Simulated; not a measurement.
# Rb2F8Au2, a composed functional: a self-consistent calculation at fixed positions

Program: an electronic-structure code (development build), plane waves with its own PAW datasets. The cell is disordered. It was generated, and needn't be a real material.

## Input

Lengths are in Å, energies in eV and positions fractional. Keys for the starting density, mixing and convergence are left out.

```yaml
crystal:
  lattice:
    - [6.729374, -0.176994, -1.028009]
    - [-0.10031, 5.583466, 0.507171]
    - [0.158334, -0.202466, 6.717491]
  atoms:
    - { symbol: Rb, position: [0.25769, 0.787456, 0.81812] }
    - { symbol: Rb, position: [0.668765, 0.782806, 0.400655] }
    - { symbol: F, position: [0.091096, 0.584079, 0.401944] }
    - { symbol: F, position: [0.443153, 0.228971, 0.445709] }
    - { symbol: F, position: [0.626262, 0.448826, 0.951651] }
    - { symbol: F, position: [0.819987, 0.380199, 0.183064] }
    - { symbol: F, position: [0.601918, 0.342153, 0.681571] }
    - { symbol: F, position: [0.033881, 0.266989, 0.618354] }
    - { symbol: F, position: [0.075286, 0.399991, 0.088353] }
    - { symbol: F, position: [0.318773, 0.303353, 0.670837] }
    - { symbol: Au, position: [0.834274, 0.10355, 0.913346] }
    - { symbol: Au, position: [0.146125, 0.016433, 0.279325] }
kpoints:
  mp_grid: { grid: [3, 3, 3], shift: [0.0, 0.0, 0.0] }
magnetization:
  spin_polarized: false
scf:
  occupations: { method: fermi_dirac }
  lower_state_search: "off"
hamiltonian:
  pseudopotentials: { kind: paw }
  xc: { exchange: r2scan, correlation: pbe }
basis:
  ecutwfc: 500
```

## Result

- Free energy: -39338.8870 eV per cell, -3278.2406 eV per atom (its zero depends on the PAW datasets)
- Energy extrapolated to zero smearing: -39338.7609 eV per cell
- Valence electrons: 112
- k-points at the start of the run: 14
- Spin: not polarised

Electrons near each atom are the smooth valence density's integral over a sphere (radii in Å: Rb 1.40, F 0.96, Au 1.40). The spheres may overlap, only waves up to 11 Å⁻¹ are summed, and the values aren't ionic charges.

| Atom | Electrons |
|---|---|
| Rb 1 | 7.44 |
| Rb 2 | 7.44 |
| F 3 | 6.56 |
| F 4 | 6.57 |
| F 5 | 6.52 |
| F 6 | 6.52 |
| F 7 | 6.51 |
| F 8 | 6.51 |
| F 9 | 6.57 |
| F 10 | 6.47 |
| Au 11 | 17.46 |
| Au 12 | 17.42 |

Long-wave Fourier components of the smooth valence density, as its integral over the cell times exp(-iG·r), in electrons:

| h k l | d, Å | Re | Im |
|---|---|---|---|
| 1 0 0 | 6.746 | 17.0 | -1.58 |
| 0 0 1 | 6.659 | 0.54 | -2.94 |
| 0 1 0 | 5.590 | 4.17 | -30.2 |
| 1 0 -1 | 5.063 | 17.1 | 32.6 |
| 1 0 1 | 4.471 | 1.09 | 3.54 |
| 1 -1 0 | 4.415 | 2.69 | -2.10 |
| 0 1 1 | 4.398 | 11.7 | -8.93 |
| 1 1 0 | 4.202 | 16.1 | -8.17 |
| 0 1 -1 | 4.173 | -8.19 | 1.55 |
| 1 -1 -1 | 3.907 | 1.75 | 14.4 |
| 1 1 -1 | 3.615 | 36.9 | -18.7 |
| 1 1 1 | 3.496 | 6.99 | 5.66 |
| 1 -1 1 | 3.487 | -20.4 | 11.0 |
| 2 0 0 | 3.373 | -7.41 | -15.8 |

This state isn't known to be the ground state.
